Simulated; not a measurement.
# Se, r2SCAN: a self-consistent calculation at fixed positions

Program: an electronic-structure code (development build), plane waves with its own PAW datasets. The system is an isolated atom, molecule or cluster in a periodic box.

## Input

Lengths are in Å, energies in eV and positions fractional. Keys for the starting density, mixing and convergence are left out.

```yaml
crystal:
  lattice:
    - [9.564542, 0.0, 0.0]
    - [0.0, 9.688746, 0.0]
    - [0.0, 0.0, 9.621012]
  atoms:
    - { symbol: Se, position: [0.138371, 0.546121, 0.340665] }
kpoints:
  mp_grid: { grid: [1, 1, 1], shift: [0.0, 0.0, 0.0] }
magnetization:
  spin_polarized: false
scf:
  occupations: { method: fermi_dirac, width: 0.0442 }
  lower_state_search: "off"
hamiltonian:
  pseudopotentials: { kind: paw }
  xc: r2scan
basis:
  ecutwfc: 500
```

## Result

- Free energy: -5474.4151 eV per cell, -5474.4151 eV per atom (its zero depends on the PAW datasets)
- Energy extrapolated to zero smearing: -5474.3307 eV per cell
- Valence electrons: 16
- k-points at the start of the run: 1
- Spin: not polarised

Electrons near each atom are the smooth valence density's integral over a sphere (radii in Å: Se 1.40). The spheres may overlap, only waves up to 11 Å⁻¹ are summed, and the values aren't ionic charges.

| Atom | Electrons |
|---|---|
| Se 1 | 14.46 |

Long-wave Fourier components of the smooth valence density, as its integral over the cell times exp(-iG·r), in electrons:

| h k l | d, Å | Re | Im |
|---|---|---|---|
| 0 1 0 | 9.689 | -14.6 | 4.36 |
| 0 0 1 | 9.621 | -8.23 | -12.9 |
| 1 0 0 | 9.565 | 9.85 | -11.7 |
| 0 1 1 | 6.827 | 11.1 | 9.53 |
| 0 1 -1 | 6.827 | 4.03 | -14.0 |
| 1 1 0 | 6.807 | -5.84 | 13.4 |
| 1 -1 0 | 6.807 | -12.2 | 7.99 |
| 1 0 1 | 6.783 | -14.5 | -1.92 |
| 1 0 -1 | 6.783 | 4.31 | 13.9 |
| 1 1 1 | 5.557 | 13.8 | -2.20 |
| 1 1 -1 | 5.557 | -7.78 | -11.6 |
| 1 -1 1 | 5.557 | 12.8 | 5.72 |
| 1 -1 -1 | 5.557 | -0.14 | -14.0 |
| 0 2 0 | 4.844 | 11.3 | -7.37 |

This state isn't known to be the ground state.
